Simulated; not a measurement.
# Sm2Fe10, PBE: a self-consistent calculation at fixed positions

Program: an electronic-structure code (development build), plane waves with its own PAW datasets. The cell matches entry 1522578 of the Crystallography Open Database, at 0.968 times its volume per atom.

## Input

Lengths are in Å, energies in eV and positions fractional. Keys for the starting density, mixing and convergence are left out.

```yaml
crystal:
  lattice:
    - [4.90622673, 0.0, 0.0]
    - [-2.45311337, 4.24892094, 0.0]
    - [0.0, 0.0, 8.21001651]
  atoms:
    - { symbol: Sm, position: [0.0, 0.0, 0.0] }
    - { symbol: Sm, position: [0.0, 0.0, 0.5] }
    - { symbol: Fe, position: [0.3333, 0.6667, 0.0] }
    - { symbol: Fe, position: [0.3333, 0.6667, 0.5] }
    - { symbol: Fe, position: [0.6666, 0.3333, 0.0] }
    - { symbol: Fe, position: [0.6666, 0.3333, 0.5] }
    - { symbol: Fe, position: [0.5, 0.0, 0.25] }
    - { symbol: Fe, position: [0.5, 0.0, 0.75] }
    - { symbol: Fe, position: [0.5, 0.5, 0.25] }
    - { symbol: Fe, position: [0.5, 0.5, 0.75] }
    - { symbol: Fe, position: [0.0, 0.5, 0.25] }
    - { symbol: Fe, position: [0.0, 0.5, 0.75] }
kpoints:
  mp_grid: { grid: [4, 4, 3], shift: [0.0, 0.0, 0.0] }
magnetization:
  spin_polarized: true
scf:
  occupations: { method: gaussian, width: 0.0142 }
hamiltonian:
  pseudopotentials: { kind: paw }
  xc: pbe
basis:
  ecutwfc: 420
```

## Result

- Free energy: -61292.7546 eV per cell, -5107.7295 eV per atom (its zero depends on the PAW datasets)
- Energy extrapolated to zero smearing: -61292.7535 eV per cell
- Valence electrons: 192
- k-points at the start of the run: 14
- Spin: collinear
- Total spin moment of the cell: about 10.3 μB

Electrons near each atom are the smooth valence density's integral over a sphere (radii in Å: Sm 1.40, Fe 1.40). The spheres may overlap, only waves up to 11 Å⁻¹ are summed, and the values aren't ionic charges. The spin moments are the program's own, from other spheres that don't overlap.

| Atom | Electrons | Spin moment, μB |
|---|---|---|
| Sm 1 | 13.88 | -5.41 |
| Sm 2 | 13.88 | -5.41 |
| Fe 3 | 15.91 | 2.33 |
| Fe 4 | 15.91 | 2.33 |
| Fe 5 | 15.91 | 2.33 |
| Fe 6 | 15.91 | 2.33 |
| Fe 7 | 15.97 | 2.17 |
| Fe 8 | 15.97 | 2.17 |
| Fe 9 | 15.97 | 2.17 |
| Fe 10 | 15.97 | 2.17 |
| Fe 11 | 15.97 | 2.17 |
| Fe 12 | 15.97 | 2.17 |

Long-wave Fourier components of the smooth valence density, as its integral over the cell times exp(-iG·r), in electrons:

| h k l | d, Å | Re | Im |
|---|---|---|---|
| 0 1 0 | 4.249 | -30.6 | 0.00 |
| 1 0 0 | 4.249 | -30.7 | -0.01 |
| 1 -1 0 | 4.249 | -30.7 | -0.01 |
| 0 0 2 | 4.105 | -4.04 | 0.00 |
| 0 1 2 | 2.952 | 17.2 | 0.00 |
| 0 1 -2 | 2.952 | 17.2 | 0.00 |
| 1 0 2 | 2.952 | 17.2 | -0.01 |
| 1 0 -2 | 2.952 | 17.2 | -0.01 |
| 1 -1 2 | 2.952 | 17.2 | -0.01 |
| 1 -1 -2 | 2.952 | 17.2 | -0.01 |
| 1 1 0 | 2.453 | 33.8 | 0.01 |
| 1 -2 0 | 2.453 | 33.8 | 0.01 |
| 2 -1 0 | 2.453 | 33.8 | 0.03 |
| 0 2 0 | 2.124 | 46.5 | 0.00 |

This state isn't known to be the ground state. An open f shell has many self-consistent states, and a run often ends in a higher one.
